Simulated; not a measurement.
# Sr4Fe2F2O6, r2SCAN: a self-consistent calculation at fixed positions

Program: an electronic-structure code (development build), plane waves with its own PAW datasets. The cell is strained, with displaced atoms. It was generated, and needn't be a real material.

## Input

Lengths are in Å, energies in eV and positions fractional. Keys for the starting density, mixing and convergence are left out.

```yaml
crystal:
  lattice:
    - [3.815996, -0.057221, -0.019589]
    - [-0.057221, 3.82849, 0.03457]
    - [-0.066748, 0.117796, 13.26081]
  atoms:
    - { symbol: Sr, position: [0.256501, 0.254834, 0.121964] }
    - { symbol: Sr, position: [0.745109, 0.757373, 0.881631] }
    - { symbol: Sr, position: [0.248801, 0.242984, 0.394315] }
    - { symbol: Sr, position: [0.745244, 0.729867, 0.59934] }
    - { symbol: Fe, position: [0.760351, 0.753661, 0.272152] }
    - { symbol: Fe, position: [0.240082, 0.268153, 0.72548] }
    - { symbol: F, position: [0.757499, 0.737671, 0.071257] }
    - { symbol: F, position: [0.248188, 0.261389, 0.931344] }
    - { symbol: O, position: [0.237518, 0.745714, 0.244388] }
    - { symbol: O, position: [0.738171, 0.231154, 0.249143] }
    - { symbol: O, position: [0.74483, 0.23405, 0.752463] }
    - { symbol: O, position: [0.239554, 0.770756, 0.755873] }
    - { symbol: O, position: [0.730625, 0.737021, 0.421484] }
    - { symbol: O, position: [0.243355, 0.260513, 0.581442] }
kpoints:
  mp_grid: { grid: [5, 5, 2], shift: [0.5, 0.0, 0.5] }
magnetization:
  spin_polarized: false
scf:
  occupations: { method: fermi_dirac }
  lower_state_search: "off"
hamiltonian:
  pseudopotentials: { kind: paw }
  xc: r2scan
total_charge: -2
basis:
  ecutwfc: 500
```

## Result

- Free energy: -28215.9684 eV per cell, -2015.4263 eV per atom (its zero depends on the PAW datasets)
- Energy extrapolated to zero smearing: -28215.9225 eV per cell
- Valence electrons: 124
- k-points at the start of the run: 25
- Spin: not polarised

Electrons near each atom are the smooth valence density's integral over a sphere (radii in Å: Sr 1.40, Fe 1.40, F 0.96, O 0.95). The spheres may overlap, only waves up to 11 Å⁻¹ are summed, and the values aren't ionic charges.

| Atom | Electrons |
|---|---|
| Sr 1 | 8.17 |
| Sr 2 | 8.15 |
| Sr 3 | 8.15 |
| Sr 4 | 8.17 |
| Fe 5 | 16.70 |
| Fe 6 | 16.65 |
| F 7 | 6.74 |
| F 8 | 6.74 |
| O 9 | 5.79 |
| O 10 | 5.80 |
| O 11 | 5.77 |
| O 12 | 5.77 |
| O 13 | 5.71 |
| O 14 | 5.72 |

Long-wave Fourier components of the smooth valence density, as its integral over the cell times exp(-iG·r), in electrons:

| h k l | d, Å | Re | Im |
|---|---|---|---|
| 0 0 1 | 13.259 | -3.38 | -0.49 |
| 0 0 2 | 6.629 | -31.2 | -0.39 |
| 0 0 3 | 4.420 | 8.56 | 0.78 |
| 0 1 0 | 3.827 | -1.62 | 0.06 |
| 1 0 0 | 3.815 | 1.20 | -0.01 |
| 0 1 1 | 3.694 | 20.6 | -0.91 |
| 1 0 -1 | 3.675 | -19.7 | -0.52 |
| 0 1 -1 | 3.659 | -19.5 | 1.55 |
| 1 0 1 | 3.656 | 20.3 | 0.14 |
| 0 1 2 | 3.340 | -8.31 | 2.26 |
| 1 0 -2 | 3.320 | 5.08 | 1.07 |
| 0 0 4 | 3.315 | 14.1 | 0.35 |
| 1 0 2 | 3.292 | -8.45 | -0.13 |
| 0 1 -2 | 3.289 | 5.05 | -1.36 |

This state isn't known to be the ground state.
